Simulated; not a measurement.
# Se2CrK, a composed functional: a self-consistent calculation at fixed positions

Program: an electronic-structure code (development build), plane waves with its own PAW datasets. The cell matches entry 4004049 of the Crystallography Open Database, at 0.993 times its volume per atom.

## Input

Lengths are in Å, energies in eV and positions fractional. Keys for the starting density, mixing and convergence are left out.

```yaml
crystal:
  lattice:
    - [0.0, 3.792628, 0.0]
    - [3.284826, -1.896314, 0.0]
    - [-1.093369, 1.896314, -7.37553]
  atoms:
    - { symbol: Se, position: [0.77273, 0.72715, 0.18169] }
    - { symbol: Se, position: [0.22727, 0.27285, 0.81831] }
    - { symbol: Cr, position: [0.5, 0.0, 0.0] }
    - { symbol: K, position: [0.0, 0.5, 0.5] }
kpoints:
  mp_grid: { grid: [3, 3, 1], shift: [0, 0, 0] }
magnetization:
  spin_polarized: false
scf:
  occupations: { method: cold, width: 0.1365 }
hamiltonian:
  pseudopotentials: { kind: paw }
  xc:
    exchange: pbe
    correlation: pbe
    exx: [{ coeff: 0.31, omega: 0.788 }, { coeff: 0.041 }]
basis:
  ecutwfc: 420
```

## Result

The hybrid ran on the mesh above. Its free energy and density were then corrected to a 6×6×3 mesh, by adding the change that a PBE run showed between the two meshes.

- Free energy: -15857.8576 eV per cell, -3964.4644 eV per atom (its zero depends on the PAW datasets)
- Valence electrons: 55
- k-points at the start of the run: 5
- Spin: not polarised

Electrons near each atom are the smooth valence density's integral over a sphere (radii in Å: Se 1.40, Cr 1.40, K 1.40). The spheres may overlap, only waves up to 11 Å⁻¹ are summed, and the values aren't ionic charges.

| Atom | Electrons |
|---|---|
| Se 1 | 15.10 |
| Se 2 | 15.10 |
| Cr 3 | 13.23 |
| K 4 | 7.89 |

Long-wave Fourier components of the smooth valence density, as its integral over the cell times exp(-iG·r), in electrons:

| h k l | d, Å | Re | Im |
|---|---|---|---|
| 0 0 1 | 7.375 | 17.5 | 0.00 |
| 0 0 2 | 3.688 | 0.24 | 0.00 |
| 0 1 0 | 3.249 | 1.09 | 0.00 |
| 1 0 0 | 3.249 | -1.10 | 0.00 |
| 1 -1 1 | 3.249 | -1.08 | 0.00 |
| 1 0 1 | 3.149 | 6.75 | 0.00 |
| 1 -1 0 | 3.149 | 6.77 | 0.00 |
| 0 1 -1 | 3.149 | -6.75 | 0.00 |
| 0 1 1 | 2.825 | 31.3 | 0.00 |
| 1 0 -1 | 2.824 | -31.3 | 0.00 |
| 1 -1 2 | 2.824 | -31.3 | 0.00 |
| 1 0 2 | 2.638 | 8.92 | 0.00 |
| 1 -1 -1 | 2.638 | 8.96 | 0.00 |
| 0 1 -2 | 2.637 | -8.89 | 0.00 |

A later search on this cell and these settings reached a state 39 meV per atom lower, so the state above isn't the ground state.
